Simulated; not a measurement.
# Ge8Ca4Be8, PBE: a self-consistent calculation at fixed positions

Program: an electronic-structure code (development build), plane waves with its own PAW datasets. The cell is strained, with displaced atoms. It was generated, and needn't be a real material.

## Input

Lengths are in Å, energies in eV and positions fractional. Keys for the starting density, mixing and convergence are left out.

```yaml
crystal:
  lattice:
    - [7.915518, -0.046847, 0.122962]
    - [-0.023424, 4.018334, 0.163839]
    - [0.151714, 0.404299, 10.053987]
  atoms:
    - { symbol: Ge, position: [0.128791, 0.22116, 0.357129] }
    - { symbol: Ge, position: [0.592801, 0.214224, 0.377428] }
    - { symbol: Ge, position: [0.364053, 0.74649, 0.632378] }
    - { symbol: Ge, position: [0.8924, 0.761757, 0.634099] }
    - { symbol: Ca, position: [0.115194, 0.190833, 0.758398] }
    - { symbol: Ca, position: [0.639575, 0.204582, 0.754092] }
    - { symbol: Ca, position: [0.412109, 0.725541, 0.231724] }
    - { symbol: Ca, position: [0.89556, 0.738032, 0.255308] }
    - { symbol: Be, position: [0.1201, 0.258953, 0.108941] }
    - { symbol: Be, position: [0.635963, 0.250778, 0.112339] }
    - { symbol: Be, position: [0.385136, 0.752202, 0.902045] }
    - { symbol: Be, position: [0.896221, 0.697253, 0.898431] }
    - { symbol: Ge, position: [0.360892, 0.258434, 0.993927] }
    - { symbol: Ge, position: [0.859243, 0.222133, 0.009752] }
    - { symbol: Ge, position: [0.150066, 0.767035, 0.006211] }
    - { symbol: Ge, position: [0.619433, 0.771622, 0.002856] }
    - { symbol: Be, position: [0.387647, 0.215439, 0.493605] }
    - { symbol: Be, position: [0.902613, 0.254068, 0.490104] }
    - { symbol: Be, position: [0.106518, 0.77058, 0.479276] }
    - { symbol: Be, position: [0.611828, 0.753251, 0.492759] }
kpoints:
  mp_grid: { grid: [3, 5, 2], shift: [0.0, 0.5, 0.0] }
magnetization:
  spin_polarized: false
scf:
  occupations: { method: cold, width: 0.0234 }
  lower_state_search: "off"
hamiltonian:
  pseudopotentials: { kind: paw }
  xc: pbe
basis:
  ecutwfc: 420
```

## Result

- Free energy: -42369.9291 eV per cell, -2118.4965 eV per atom (its zero depends on the PAW datasets)
- Energy extrapolated to zero smearing: -42369.9294 eV per cell
- Valence electrons: 168
- k-points at the start of the run: 16
- Spin: not polarised

Electrons near each atom are the smooth valence density's integral over a sphere (radii in Å: Ge 1.40, Ca 1.40, Be 1.31). The spheres may overlap, only waves up to 11 Å⁻¹ are summed, and the values aren't ionic charges.

| Atom | Electrons |
|---|---|
| Ge 1 | 13.24 |
| Ge 2 | 13.32 |
| Ge 3 | 13.02 |
| Ge 4 | 13.10 |
| Ca 5 | 8.57 |
| Ca 6 | 8.51 |
| Ca 7 | 8.59 |
| Ca 8 | 8.52 |
| Be 9 | 2.22 |
| Be 10 | 2.27 |
| Be 11 | 2.44 |
| Be 12 | 2.06 |
| Ge 13 | 13.32 |
| Ge 14 | 13.35 |
| Ge 15 | 13.40 |
| Ge 16 | 13.31 |
| Be 17 | 2.15 |
| Be 18 | 1.82 |
| Be 19 | 2.00 |
| Be 20 | 1.90 |

Long-wave Fourier components of the smooth valence density, as its integral over the cell times exp(-iG·r), in electrons:

| h k l | d, Å | Re | Im |
|---|---|---|---|
| 0 0 1 | 10.025 | 17.6 | -1.63 |
| 1 0 0 | 7.912 | -1.50 | -3.92 |
| 1 0 1 | 6.308 | -2.12 | 1.68 |
| 1 0 -1 | 6.118 | -1.05 | -2.51 |
| 0 0 2 | 5.013 | 18.6 | -1.52 |
| 1 0 2 | 4.296 | -3.68 | -3.58 |
| 1 0 -2 | 4.176 | -5.44 | 1.67 |
| 0 1 0 | 4.008 | 12.0 | 1.06 |
| 2 0 0 | 3.956 | 3.69 | -0.16 |
| 0 1 1 | 3.830 | -8.22 | 2.56 |
| 2 0 1 | 3.720 | -19.1 | -6.80 |
| 2 0 -1 | 3.641 | -1.34 | 6.38 |
| 0 1 -1 | 3.622 | 8.25 | -2.67 |
| 1 -1 0 | 3.595 | 0.82 | 1.87 |

This state isn't known to be the ground state.
